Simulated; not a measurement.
# AuO2Ca2Cl2, a composed functional: a self-consistent calculation at fixed positions

Program: an electronic-structure code (development build), plane waves with its own PAW datasets. The cell is a known structure type with other elements put in, at an estimated volume. It was generated, and needn't be a real material.

## Input

Lengths are in Å, energies in eV and positions fractional. Keys for the starting density, mixing and convergence are left out.

```yaml
crystal:
  lattice:
    - [0.0, 3.914636, 0.0]
    - [3.914636, 0.0, 0.0]
    - [1.957318, 1.957318, -7.581696]
  atoms:
    - { symbol: Au, position: [0.0, 0.0, 0.0] }
    - { symbol: O, position: [0.5, 0.0, 0.0] }
    - { symbol: O, position: [0.0, 0.5, 0.0] }
    - { symbol: Ca, position: [0.3957, 0.3957, 0.2086] }
    - { symbol: Ca, position: [0.6043, 0.6043, 0.7914] }
    - { symbol: Cl, position: [0.1826, 0.1826, 0.6348] }
    - { symbol: Cl, position: [0.8174, 0.8174, 0.3652] }
kpoints:
  mp_grid: { grid: [5, 5, 3], shift: [0.5, 0.5, 0.5] }
magnetization:
  spin_polarized: false
scf:
  occupations: { method: fermi_dirac, width: 0.0316 }
  lower_state_search: "off"
hamiltonian:
  pseudopotentials: { kind: paw }
  xc: { exchange: r2scan, correlation: pbe }
basis:
  ecutwfc: 500
```

## Result

- Free energy: -20117.3289 eV per cell, -2873.9041 eV per atom (its zero depends on the PAW datasets)
- Energy extrapolated to zero smearing: -20117.3270 eV per cell
- Valence electrons: 65
- k-points at the start of the run: 24
- Spin: not polarised

Electrons near each atom are the smooth valence density's integral over a sphere (radii in Å: Au 1.40, O 0.95, Ca 1.40, Cl 1.28). The spheres may overlap, only waves up to 11 Å⁻¹ are summed, and the values aren't ionic charges.

| Atom | Electrons |
|---|---|
| Au 1 | 18.71 |
| O 2 | 5.87 |
| O 3 | 5.87 |
| Ca 4 | 8.39 |
| Ca 5 | 8.39 |
| Cl 6 | 6.30 |
| Cl 7 | 6.30 |

Long-wave Fourier components of the smooth valence density, as its integral over the cell times exp(-iG·r), in electrons:

| h k l | d, Å | Re | Im |
|---|---|---|---|
| 0 0 1 | 7.582 | 25.2 | 0.00 |
| 0 0 2 | 3.791 | 11.5 | 0.00 |
| 0 1 0 | 3.790 | 7.18 | 0.00 |
| 0 1 1 | 3.790 | 7.18 | 0.00 |
| 1 0 0 | 3.790 | 7.18 | 0.00 |
| 1 0 1 | 3.790 | 7.18 | 0.00 |
| 0 1 2 | 3.095 | 9.24 | 0.00 |
| 0 1 -1 | 3.095 | 9.24 | 0.00 |
| 1 0 2 | 3.095 | 9.24 | 0.00 |
| 1 0 -1 | 3.095 | 9.24 | 0.00 |
| 1 1 1 | 2.768 | 19.0 | 0.00 |
| 1 -1 0 | 2.768 | 19.0 | 0.00 |
| 1 1 0 | 2.600 | 0.92 | 0.00 |
| 1 1 2 | 2.600 | 0.92 | 0.00 |

This state isn't known to be the ground state.
